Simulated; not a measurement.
# Na2Ti2O4, r2SCAN +U: a self-consistent calculation at fixed positions

Program: an electronic-structure code (development build), plane waves with its own PAW datasets. The cell is a known structure type with other elements put in, at an estimated volume. It was generated, and needn't be a real material.

## Input

Lengths are in Å, energies in eV and positions fractional. Keys for the starting density, mixing and convergence are left out.

```yaml
crystal:
  lattice:
    - [0.0, 4.930846, 0.0]
    - [2.846826, 0.0, 0.0]
    - [0.0, -1.643615, 5.254251]
  atoms:
    - { symbol: Na, position: [0.0, 0.0, 0.0] }
    - { symbol: Na, position: [0.5, 0.5, 0.0] }
    - { symbol: Ti, position: [0.0, 0.5, 0.5], spin: 0.7 }
    - { symbol: Ti, position: [0.5, 0.0, 0.5], spin: 0.7 }
    - { symbol: O, position: [0.228, 0.0, 0.684] }
    - { symbol: O, position: [0.728, 0.5, 0.684] }
    - { symbol: O, position: [0.272, 0.5, 0.316] }
    - { symbol: O, position: [0.772, 0.0, 0.316] }
  symmetry: { detect: false, time_reversal: true }
kpoints:
  mp_grid: { grid: [4, 6, 4], shift: [0.0, 0.0, 0.5] }
magnetization:
  spin_polarized: true
scf:
  occupations: { method: gaussian, width: 0.0224 }
hamiltonian:
  pseudopotentials: { kind: paw }
  xc: r2scan
  hubbard:
    projectors: all-electron-ortho-atomic
    sites: [{ species: Ti, l: d, u_eff: 1.95 }]
    double_counting: amf
total_charge: -1
basis:
  ecutwfc: 500
```

## Result

- Free energy: -10254.0679 eV per cell, -1281.7585 eV per atom (its zero depends on the PAW datasets)
- Energy extrapolated to zero smearing: -10254.0679 eV per cell
- Valence electrons: 67
- k-points at the start of the run: 48
- Spin: collinear
- Total spin moment of the cell: about 0.9 μB

Electrons near each atom are the smooth valence density's integral over a sphere (radii in Å: Na 1.40, Ti 1.40, O 0.95). The spheres may overlap, only waves up to 11 Å⁻¹ are summed, and the values aren't ionic charges. The spin moments are the program's own, from other spheres that don't overlap.

| Atom | Electrons | Spin moment, μB |
|---|---|---|
| Na 1 | 8.72 | 0.01 |
| Na 2 | 8.72 | 0.01 |
| Ti 3 | 13.06 | -0.36 |
| Ti 4 | 13.11 | 0.85 |
| O 5 | 6.00 | 0.00 |
| O 6 | 6.00 | 0.03 |
| O 7 | 6.00 | 0.03 |
| O 8 | 6.00 | 0.00 |

Long-wave Fourier components of the smooth valence density, as its integral over the cell times exp(-iG·r), in electrons:

| h k l | d, Å | Re | Im |
|---|---|---|---|
| 0 0 1 | 5.254 | -13.1 | 0.00 |
| 1 0 0 | 4.706 | -0.05 | 0.00 |
| 1 0 -1 | 4.180 | 0.03 | 0.00 |
| 1 0 1 | 3.078 | 0.10 | 0.00 |
| 1 0 -2 | 2.656 | -0.02 | 0.00 |
| 0 0 2 | 2.627 | 14.2 | 0.00 |
| 0 1 1 | 2.503 | -0.02 | 0.00 |
| 0 1 -1 | 2.503 | -0.02 | 0.00 |
| 1 1 0 | 2.436 | 1.75 | 0.00 |
| 1 -1 0 | 2.436 | 1.75 | 0.00 |
| 2 0 -1 | 2.436 | 1.69 | 0.00 |
| 1 1 -1 | 2.353 | 9.31 | 0.00 |
| 1 -1 -1 | 2.353 | 9.31 | 0.00 |
| 2 0 0 | 2.353 | 9.40 | 0.00 |

This state isn't known to be the ground state.
